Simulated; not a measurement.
# LuAg3, PBE: a self-consistent calculation at fixed positions

Program: an electronic-structure code (development build), plane waves with its own PAW datasets. The cell is a known structure type with other elements put in, at an estimated volume. It was generated, and needn't be a real material.

## Input

Lengths are in Å, energies in eV and positions fractional. Keys for the starting density, mixing and convergence are left out.

```yaml
crystal:
  lattice:
    - [4.226402, 0.0, 0.0]
    - [0.0, 4.226402, 0.0]
    - [0.0, 0.0, 4.226402]
  atoms:
    - { symbol: Lu, position: [0.0, 0.0, 0.0] }
    - { symbol: Ag, position: [0.0, 0.5, 0.5] }
    - { symbol: Ag, position: [0.5, 0.0, 0.5] }
    - { symbol: Ag, position: [0.5, 0.5, 0.0] }
kpoints:
  mp_grid: { grid: [4, 4, 4], shift: [0.5, 0.5, 0.5] }
magnetization:
  spin_polarized: false
scf:
  occupations: { method: fermi_dirac }
  lower_state_search: "off"
hamiltonian:
  pseudopotentials: { kind: paw }
  xc: pbe
basis:
  ecutwfc: 420
```

## Result

- Free energy: -37504.2943 eV per cell, -9376.0736 eV per atom (its zero depends on the PAW datasets)
- Energy extrapolated to zero smearing: -37504.2288 eV per cell
- Valence electrons: 82
- k-points at the start of the run: 4
- Spin: not polarised

Electrons near each atom are the smooth valence density's integral over a sphere (radii in Å: Lu 1.40, Ag 1.40). The spheres may overlap, only waves up to 11 Å⁻¹ are summed, and the values aren't ionic charges.

| Atom | Electrons |
|---|---|
| Lu 1 | 22.89 |
| Ag 2 | 18.14 |
| Ag 3 | 18.14 |
| Ag 4 | 18.14 |

Long-wave Fourier components of the smooth valence density, as its integral over the cell times exp(-iG·r), in electrons:

| h k l | d, Å | Re | Im |
|---|---|---|---|
| 0 0 1 | 4.226 | 4.83 | 0.00 |
| 0 1 0 | 4.226 | 4.83 | 0.00 |
| 1 0 0 | 4.226 | 4.83 | 0.00 |
| 0 1 1 | 2.989 | 4.51 | 0.00 |
| 0 1 -1 | 2.989 | 4.51 | 0.00 |
| 1 0 1 | 2.989 | 4.51 | 0.00 |
| 1 0 -1 | 2.989 | 4.51 | 0.00 |
| 1 1 0 | 2.989 | 4.51 | 0.00 |
| 1 -1 0 | 2.989 | 4.51 | 0.00 |
| 1 1 1 | 2.440 | 46.5 | 0.00 |
| 1 1 -1 | 2.440 | 46.5 | 0.00 |
| 1 -1 1 | 2.440 | 46.5 | 0.00 |
| 1 -1 -1 | 2.440 | 46.5 | 0.00 |
| 0 0 2 | 2.113 | 40.2 | 0.00 |

This state isn't known to be the ground state.
